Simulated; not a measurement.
# Ir3Pb2La4, PBE: a self-consistent calculation at fixed positions

Program: an electronic-structure code (development build), plane waves with its own PAW datasets. The cell is a crystal's, with a point defect. It was generated, and needn't be a real material.

## Input

Lengths are in Å, energies in eV and positions fractional. Keys for the starting density, mixing and convergence are left out.

```yaml
crystal:
  lattice:
    - [7.757098, -0.090555, -0.047844]
    - [-0.090555, 7.777305, -0.018852]
    - [-0.02367, -0.009327, 3.848484]
  atoms:
    - { symbol: Ir, position: [0.122426, 0.382887, 0.006661] }
    - { symbol: Ir, position: [0.640655, 0.128226, 0.994009] }
    - { symbol: Ir, position: [0.871146, 0.593317, 0.948365] }
    - { symbol: Pb, position: [0.997112, 0.994711, 0.984239] }
    - { symbol: Pb, position: [0.496152, 0.496573, 0.019236] }
    - { symbol: La, position: [0.177464, 0.682674, 0.552988] }
    - { symbol: La, position: [0.326157, 0.182459, 0.458339] }
    - { symbol: La, position: [0.825813, 0.311208, 0.510547] }
    - { symbol: La, position: [0.683499, 0.819068, 0.50049] }
kpoints:
  mp_grid: { grid: [3, 3, 5], shift: [0.0, 0.0, 0.5] }
magnetization:
  spin_polarized: false
scf:
  occupations: { method: fermi_dirac }
  lower_state_search: "off"
hamiltonian:
  pseudopotentials: { kind: paw }
  xc: pbe
basis:
  ecutwfc: 420
```

## Result

- Free energy: -84624.0000 eV per cell, -9402.6667 eV per atom (its zero depends on the PAW datasets)
- Energy extrapolated to zero smearing: -84623.8994 eV per cell
- Valence electrons: 123
- k-points at the start of the run: 23
- Spin: not polarised

Electrons near each atom are the smooth valence density's integral over a sphere (radii in Å: Ir 1.40, Pb 1.40, La 1.40). The spheres may overlap, only waves up to 11 Å⁻¹ are summed, and the values aren't ionic charges.

| Atom | Electrons |
|---|---|
| Ir 1 | 16.07 |
| Ir 2 | 16.03 |
| Ir 3 | 16.09 |
| Pb 4 | 12.15 |
| Pb 5 | 12.14 |
| La 6 | 8.29 |
| La 7 | 8.32 |
| La 8 | 8.50 |
| La 9 | 8.31 |

Long-wave Fourier components of the smooth valence density, as its integral over the cell times exp(-iG·r), in electrons:

| h k l | d, Å | Re | Im |
|---|---|---|---|
| 0 1 0 | 7.776 | -13.4 | -13.3 |
| 1 0 0 | 7.755 | 12.5 | 12.7 |
| 1 -1 0 | 5.556 | -0.76 | 1.40 |
| 1 1 0 | 5.428 | -9.71 | 13.4 |
| 0 2 0 | 3.888 | 8.66 | -10.7 |
| 2 0 0 | 3.877 | 2.01 | -10.7 |
| 0 0 1 | 3.848 | 32.3 | 4.49 |
| 1 -2 0 | 3.509 | -7.10 | -6.91 |
| 2 -1 0 | 3.503 | 5.83 | -9.56 |
| 1 0 -1 | 3.464 | 11.5 | 2.73 |
| 0 1 -1 | 3.456 | -5.13 | -7.58 |
| 1 2 0 | 3.443 | 14.7 | 10.2 |
| 0 1 1 | 3.442 | -14.0 | -11.2 |
| 2 1 0 | 3.438 | -8.99 | -7.96 |

This state isn't known to be the ground state.
